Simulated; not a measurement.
# Sc3P3Ti3, a composed functional: a self-consistent calculation at fixed positions

Program: an electronic-structure code (development build), plane waves with its own PAW datasets. The cell is a known structure type with other elements put in, at an estimated volume. It was generated, and needn't be a real material.

## Input

Lengths are in Å, energies in eV and positions fractional. Keys for the starting density, mixing and convergence are left out.

```yaml
crystal:
  lattice:
    - [6.741015, 0.0, 0.0]
    - [-3.370508, 5.837891, 0.0]
    - [0.0, 0.0, 3.46499]
  atoms:
    - { symbol: Sc, position: [0.2536, 0.0, 0.0] }
    - { symbol: Sc, position: [0.7464, 0.7464, 0.0] }
    - { symbol: Sc, position: [0.0, 0.2536, 0.0] }
    - { symbol: P, position: [0.3333, 0.6667, 0.0] }
    - { symbol: P, position: [0.6667, 0.3333, 0.0] }
    - { symbol: Ti, position: [0.5937, 0.0, 0.5] }
    - { symbol: Ti, position: [0.4063, 0.4063, 0.5] }
    - { symbol: Ti, position: [0.0, 0.5937, 0.5] }
    - { symbol: P, position: [0.0, 0.0, 0.5] }
kpoints:
  mp_grid: { grid: [2, 2, 3], shift: [0, 0, 0] }
magnetization:
  spin_polarized: false
scf:
  occupations: { method: fermi_dirac }
hamiltonian:
  pseudopotentials: { kind: paw }
  xc:
    exchange: pbe
    correlation: pbe
    exx: { coeff: 0.159, omega: 0.256 }
total_charge: 1
basis:
  ecutwfc: 420
```

## Result

The hybrid ran on the mesh above. Its free energy and density were then corrected to a 3×3×5 mesh, by adding the change that a PBE run showed between the two meshes.

- Free energy: -16195.4437 eV per cell, -1799.4937 eV per atom (its zero depends on the PAW datasets)
- Valence electrons: 83
- k-points at the start of the run: 6
- Spin: not polarised

Electrons near each atom are the smooth valence density's integral over a sphere (radii in Å: Sc 1.40, P 1.39, Ti 1.40). The spheres may overlap, only waves up to 11 Å⁻¹ are summed, and the values aren't ionic charges.

| Atom | Electrons |
|---|---|
| Sc 1 | 10.04 |
| Sc 2 | 10.03 |
| Sc 3 | 10.04 |
| P 4 | 4.79 |
| P 5 | 4.79 |
| Ti 6 | 10.84 |
| Ti 7 | 10.84 |
| Ti 8 | 10.84 |
| P 9 | 5.18 |

Long-wave Fourier components of the smooth valence density, as its integral over the cell times exp(-iG·r), in electrons:

| h k l | d, Å | Re | Im |
|---|---|---|---|
| 1 -1 0 | 5.838 | 2.07 | 0.00 |
| 1 0 0 | 5.838 | 2.08 | 0.00 |
| 0 1 0 | 5.838 | 2.08 | 0.00 |
| 0 0 1 | 3.465 | -0.50 | 0.00 |
| 2 -1 0 | 3.370 | -10.7 | -1.82 |
| 1 -2 0 | 3.370 | -10.7 | 1.82 |
| 1 1 0 | 3.370 | -10.7 | 1.82 |
| 1 -1 1 | 2.980 | 7.29 | 0.00 |
| 1 -1 -1 | 2.980 | 7.29 | 0.00 |
| 0 1 1 | 2.980 | 7.29 | 0.00 |
| 0 1 -1 | 2.980 | 7.29 | 0.00 |
| 1 0 1 | 2.980 | 7.29 | 0.00 |
| 1 0 -1 | 2.980 | 7.29 | 0.00 |
| 2 -2 0 | 2.919 | 6.34 | 0.00 |

This state isn't known to be the ground state.
